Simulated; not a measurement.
# Bi2S2Te, a composed functional: a self-consistent calculation at fixed positions

Program: an electronic-structure code (development build), plane waves with its own PAW datasets. The cell is a known structure type with other elements put in, then strained and with its atoms displaced. It was generated, and needn't be a real material.

## Input

Lengths are in Å, energies in eV and positions fractional. Keys for the starting density, mixing and convergence are left out.

```yaml
crystal:
  lattice:
    - [4.222818, 0.007422, 0.003274]
    - [-2.104981, 3.649081, -0.000741]
    - [-2.101665, 1.216287, 9.765212]
  atoms:
    - { symbol: Bi, position: [0.407398, 0.625701, 0.179541] }
    - { symbol: Bi, position: [0.594387, 0.400915, 0.810638] }
    - { symbol: S, position: [0.203267, 0.750564, 0.636332] }
    - { symbol: S, position: [0.808172, 0.239326, 0.356896] }
    - { symbol: Te, position: [0.998571, 0.979283, 0.006688] }
kpoints:
  mp_grid: { grid: [5, 5, 2], shift: [0.5, 0.0, 0.0] }
magnetization:
  spin_polarized: false
scf:
  occupations: { method: fermi_dirac }
  lower_state_search: "off"
hamiltonian:
  pseudopotentials: { kind: paw }
  xc: { exchange: r2scan, correlation: pbesol }
basis:
  ecutwfc: 500
```

## Result

- Free energy: -33673.0938 eV per cell, -6734.6188 eV per atom (its zero depends on the PAW datasets)
- Energy extrapolated to zero smearing: -33673.0936 eV per cell
- Valence electrons: 58
- k-points at the start of the run: 26
- Spin: not polarised

Electrons near each atom are the smooth valence density's integral over a sphere (radii in Å: Bi 1.40, S 1.32, Te 1.40). The spheres may overlap, only waves up to 11 Å⁻¹ are summed, and the values aren't ionic charges.

| Atom | Electrons |
|---|---|
| Bi 1 | 12.64 |
| Bi 2 | 12.59 |
| S 3 | 5.05 |
| S 4 | 5.05 |
| Te 5 | 14.30 |

Long-wave Fourier components of the smooth valence density, as its integral over the cell times exp(-iG·r), in electrons:

| h k l | d, Å | Re | Im |
|---|---|---|---|
| 0 0 1 | 9.767 | 18.9 | -0.46 |
| 0 0 2 | 4.883 | -4.20 | -2.06 |
| 1 0 0 | 3.634 | -2.41 | 0.11 |
| 0 1 0 | 3.624 | -3.07 | 2.57 |
| 1 -1 -1 | 3.622 | -1.31 | -1.71 |
| 1 0 -1 | 3.551 | 7.65 | 0.78 |
| 0 1 1 | 3.545 | 10.7 | 0.42 |
| 1 -1 0 | 3.543 | 9.35 | -0.48 |
| 1 0 1 | 3.277 | -1.06 | -0.74 |
| 0 1 -1 | 3.268 | -0.81 | 3.53 |
| 1 -1 -2 | 3.266 | -1.94 | -0.98 |
| 0 0 3 | 3.256 | -0.77 | -2.41 |
| 1 0 -2 | 3.103 | 30.1 | -0.53 |
| 0 1 2 | 3.100 | 31.1 | 0.52 |

This state isn't known to be the ground state.
